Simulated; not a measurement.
# I2O2Br2, PBE with spin-orbit coupling: a self-consistent calculation at fixed positions

Program: an electronic-structure code (development build), plane waves with its own PAW datasets. The cell is strained, with displaced atoms. It was generated, and needn't be a real material.

## Input

Lengths are in Å, energies in eV and positions fractional. Keys for the starting density, mixing and convergence are left out.

```yaml
crystal:
  lattice:
    - [4.088803, -0.006838, -0.025751]
    - [-0.006098, 3.649442, -0.001128]
    - [-0.055006, -0.002702, 8.807525]
  atoms:
    - { symbol: I, position: [0.000996, 0.500185, 0.106065] }
    - { symbol: I, position: [0.498142, 0.996996, 0.887631] }
    - { symbol: O, position: [0.968727, 0.987605, 0.977239] }
    - { symbol: O, position: [0.504198, 0.499492, 0.022402] }
    - { symbol: Br, position: [0.981575, 0.990903, 0.335109] }
    - { symbol: Br, position: [0.492145, 0.517034, 0.671523] }
kpoints:
  mp_grid: { grid: [5, 5, 2], shift: [0.0, 0.5, 0.0] }
magnetization:
  noncollinear: true
  spin_orbit: true
scf:
  occupations: { method: gaussian, width: 0.2899 }
hamiltonian:
  pseudopotentials: { kind: paw_fr }
  xc: pbe
basis:
  ecutwfc: 420
```

## Result

- Free energy: -21723.5129 eV per cell, -3620.5855 eV per atom (its zero depends on the PAW datasets)
- Energy extrapolated to zero smearing: -21723.4569 eV per cell
- Valence electrons: 60
- k-points at the start of the run: 26
- Spin: spinor wavefunctions, with every site's spin moment under 0.01 μB

Electrons near each atom are the smooth valence density's integral over a sphere (radii in Å: I 1.40, O 0.95, Br 1.40). The spheres may overlap, only waves up to 11 Å⁻¹ are summed, and the values aren't ionic charges.

| Atom | Electrons |
|---|---|
| I 1 | 15.23 |
| I 2 | 15.26 |
| O 3 | 5.73 |
| O 4 | 5.71 |
| Br 5 | 6.09 |
| Br 6 | 6.12 |

Long-wave Fourier components of the smooth valence density, as its integral over the cell times exp(-iG·r), in electrons:

| h k l | d, Å | Re | Im |
|---|---|---|---|
| 0 0 1 | 8.807 | 29.5 | 0.60 |
| 0 0 2 | 4.404 | 10.2 | 0.47 |
| 1 0 0 | 4.088 | -0.10 | 1.18 |
| 1 0 -1 | 3.726 | -0.41 | 21.0 |
| 1 0 1 | 3.691 | 0.53 | -19.3 |
| 0 1 0 | 3.649 | 0.02 | 1.21 |
| 0 1 -1 | 3.372 | -0.10 | -8.96 |
| 0 1 1 | 3.371 | -0.76 | 9.39 |
| 1 0 -2 | 3.015 | 1.47 | 13.1 |
| 1 0 2 | 2.978 | 0.36 | -11.5 |
| 0 0 3 | 2.936 | 4.23 | -0.86 |
| 0 1 -2 | 2.811 | -0.43 | -25.0 |
| 0 1 2 | 2.809 | -0.74 | 25.3 |
| 1 -1 0 | 2.727 | -5.62 | 0.98 |

This state isn't known to be the ground state.
